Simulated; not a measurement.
# SnNi2Y, PBE: a self-consistent calculation at fixed positions

Program: an electronic-structure code (development build), plane waves with its own PAW datasets. The cell is a known structure type with other elements put in, then strained and with its atoms displaced. It was generated, and needn't be a real material.

## Input

Lengths are in Å, energies in eV and positions fractional. Keys for the starting density, mixing and convergence are left out.

```yaml
crystal:
  lattice:
    - [-0.06128, 3.297985, 3.294833]
    - [3.325614, 0.056707, 3.176846]
    - [3.380209, 3.234594, 0.002112]
  atoms:
    - { symbol: Sn, position: [0.515006, 0.542721, 0.428228] }
    - { symbol: Ni, position: [0.291229, 0.231423, 0.277895] }
    - { symbol: Ni, position: [0.704856, 0.796012, 0.799294] }
    - { symbol: "Y", position: [0.015525, 0.016282, 0.94861] }
kpoints:
  mp_grid: { grid: [5, 5, 5], shift: [0.0, 0.0, 0.0] }
magnetization:
  spin_polarized: false
scf:
  occupations: { method: fermi_dirac }
  lower_state_search: "off"
hamiltonian:
  pseudopotentials: { kind: paw }
  xc: pbe
basis:
  ecutwfc: 420
```

## Result

- Free energy: -21553.5603 eV per cell, -5388.3901 eV per atom (its zero depends on the PAW datasets)
- Energy extrapolated to zero smearing: -21553.5142 eV per cell
- Valence electrons: 61
- k-points at the start of the run: 63
- Spin: not polarised

Electrons near each atom are the smooth valence density's integral over a sphere (radii in Å: Sn 1.40, Ni 1.38, Y 1.40). The spheres may overlap, only waves up to 11 Å⁻¹ are summed, and the values aren't ionic charges.

| Atom | Electrons |
|---|---|
| Sn 1 | 12.45 |
| Ni 2 | 17.62 |
| Ni 3 | 17.68 |
| Y 4 | 9.10 |

Long-wave Fourier components of the smooth valence density, as its integral over the cell times exp(-iG·r), in electrons:

| h k l | d, Å | Re | Im |
|---|---|---|---|
| 1 0 0 | 3.885 | -11.2 | 0.16 |
| 1 1 1 | 3.792 | -3.04 | -0.03 |
| 0 0 1 | 3.783 | -0.46 | -2.59 |
| 0 1 0 | 3.701 | 3.26 | 1.36 |
| 0 1 1 | 3.382 | -11.5 | 12.0 |
| 1 0 1 | 3.236 | -13.2 | 10.7 |
| 1 1 0 | 3.232 | -14.4 | -2.16 |
| 1 0 -1 | 2.378 | 30.7 | 0.84 |
| 1 -1 0 | 2.339 | 30.9 | 3.18 |
| 1 1 2 | 2.337 | 28.7 | -7.70 |
| 2 1 1 | 2.330 | 31.6 | -6.76 |
| 1 2 1 | 2.297 | 30.7 | -9.99 |
| 0 1 -1 | 2.245 | 30.1 | -1.82 |
| 1 -1 -1 | 2.051 | 8.06 | 4.25 |

This state isn't known to be the ground state.
